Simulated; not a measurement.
# VCl2, PBE: a self-consistent calculation at fixed positions

Program: an electronic-structure code (development build), plane waves with its own PAW datasets. The cell matches entry 1528165 of the Crystallography Open Database, at 0.972 times its volume per atom.

## Input

Lengths are in Å, energies in eV and positions fractional. Keys for the starting density, mixing and convergence are left out.

```yaml
crystal:
  lattice:
    - [3.56562497, 0.0, 0.0]
    - [-1.78281248, 3.08792036, 0.0]
    - [0.0, 0.0, 5.77433154]
  atoms:
    - { symbol: V, position: [0.0, 0.0, 0.0] }
    - { symbol: Cl, position: [0.3333, 0.6667, 0.25] }
    - { symbol: Cl, position: [0.6667, 0.3333, 0.75] }
kpoints:
  mp_grid: { grid: [6, 6, 3], shift: [0.0, 0.0, 0.5] }
magnetization:
  spin_polarized: false
scf:
  occupations: { method: gaussian, width: 0.2898 }
  lower_state_search: "off"
hamiltonian:
  pseudopotentials: { kind: paw }
  xc: pbe
basis:
  ecutwfc: 420
```

## Result

- Free energy: -5073.8416 eV per cell, -1691.2805 eV per atom (its zero depends on the PAW datasets)
- Energy extrapolated to zero smearing: -5073.7466 eV per cell
- Valence electrons: 27
- k-points at the start of the run: 34
- Spin: not polarised

Electrons near each atom are the smooth valence density's integral over a sphere (radii in Å: V 1.40, Cl 1.28). The spheres may overlap, only waves up to 11 Å⁻¹ are summed, and the values aren't ionic charges.

| Atom | Electrons |
|---|---|
| V 1 | 11.92 |
| Cl 2 | 6.24 |
| Cl 3 | 6.24 |

Long-wave Fourier components of the smooth valence density, as its integral over the cell times exp(-iG·r), in electrons:

| h k l | d, Å | Re | Im |
|---|---|---|---|
| 0 0 1 | 5.774 | 11.2 | 0.00 |
| 1 -1 0 | 3.088 | 4.86 | 0.00 |
| 1 0 0 | 3.088 | 4.86 | 0.00 |
| 0 1 0 | 3.088 | 4.86 | 0.00 |
| 0 0 2 | 2.887 | 1.50 | 0.00 |
| 1 -1 1 | 2.723 | 12.9 | 0.00 |
| 1 -1 -1 | 2.723 | 2.54 | 0.00 |
| 1 0 1 | 2.723 | 2.54 | 0.00 |
| 1 0 -1 | 2.723 | 12.9 | 0.00 |
| 0 1 1 | 2.723 | 12.9 | 0.00 |
| 0 1 -1 | 2.723 | 2.54 | 0.00 |
| 1 -1 2 | 2.109 | 7.79 | 0.00 |
| 1 -1 -2 | 2.109 | 7.72 | 0.00 |
| 0 1 2 | 2.109 | 7.79 | 0.00 |

This state isn't known to be the ground state.
